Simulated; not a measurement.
# SbRhMn, PBE: a self-consistent calculation at fixed positions

Program: an electronic-structure code (development build), plane waves with its own PAW datasets. The cell matches entry 1538780 of the Crystallography Open Database, at 0.981 times its volume per atom.

## Input

Lengths are in Å, energies in eV and positions fractional. Keys for the starting density, mixing and convergence are left out.

```yaml
crystal:
  lattice:
    - [0.0, 3.052412, 3.052412]
    - [3.052412, 0.0, 3.052412]
    - [3.052412, 3.052412, 0.0]
  atoms:
    - { symbol: Sb, position: [0.0, 0.0, 0.0] }
    - { symbol: Rh, position: [0.25, 0.25, 0.25] }
    - { symbol: Mn, position: [0.5, 0.5, 0.5] }
kpoints:
  mp_grid: { grid: [5, 5, 5], shift: [0.0, 0.0, 0.0] }
magnetization:
  spin_polarized: false
scf:
  occupations: { method: cold, width: 0.1644 }
  lower_state_search: "off"
hamiltonian:
  pseudopotentials: { kind: paw }
  xc: pbe
basis:
  ecutwfc: 420
```

## Result

- Free energy: -16785.4040 eV per cell, -5595.1347 eV per atom (its zero depends on the PAW datasets)
- Energy extrapolated to zero smearing: -16785.3923 eV per cell
- Valence electrons: 47
- k-points at the start of the run: 10
- Spin: not polarised

Electrons near each atom are the smooth valence density's integral over a sphere (radii in Å: Sb 1.40, Rh 1.40, Mn 1.40). The spheres may overlap, only waves up to 11 Å⁻¹ are summed, and the values aren't ionic charges.

| Atom | Electrons |
|---|---|
| Sb 1 | 13.21 |
| Rh 2 | 16.48 |
| Mn 3 | 14.28 |

Long-wave Fourier components of the smooth valence density, as its integral over the cell times exp(-iG·r), in electrons:

| h k l | d, Å | Re | Im |
|---|---|---|---|
| 0 0 1 | 3.525 | -1.36 | -12.1 |
| 0 1 0 | 3.525 | -1.36 | -12.1 |
| 1 0 0 | 3.525 | -1.36 | -12.1 |
| 1 1 1 | 3.525 | -1.36 | 12.1 |
| 0 1 1 | 3.052 | 8.60 | 0.00 |
| 1 0 1 | 3.052 | 8.60 | 0.00 |
| 1 1 0 | 3.052 | 8.60 | 0.00 |
| 0 1 -1 | 2.158 | 21.9 | 0.00 |
| 1 0 -1 | 2.158 | 21.9 | 0.00 |
| 1 1 2 | 2.158 | 21.9 | 0.00 |
| 1 2 1 | 2.158 | 21.9 | 0.00 |
| 1 -1 0 | 2.158 | 21.9 | 0.00 |
| 2 1 1 | 2.158 | 21.9 | 0.00 |
| 0 1 2 | 1.841 | -1.60 | 5.69 |

This state isn't known to be the ground state.
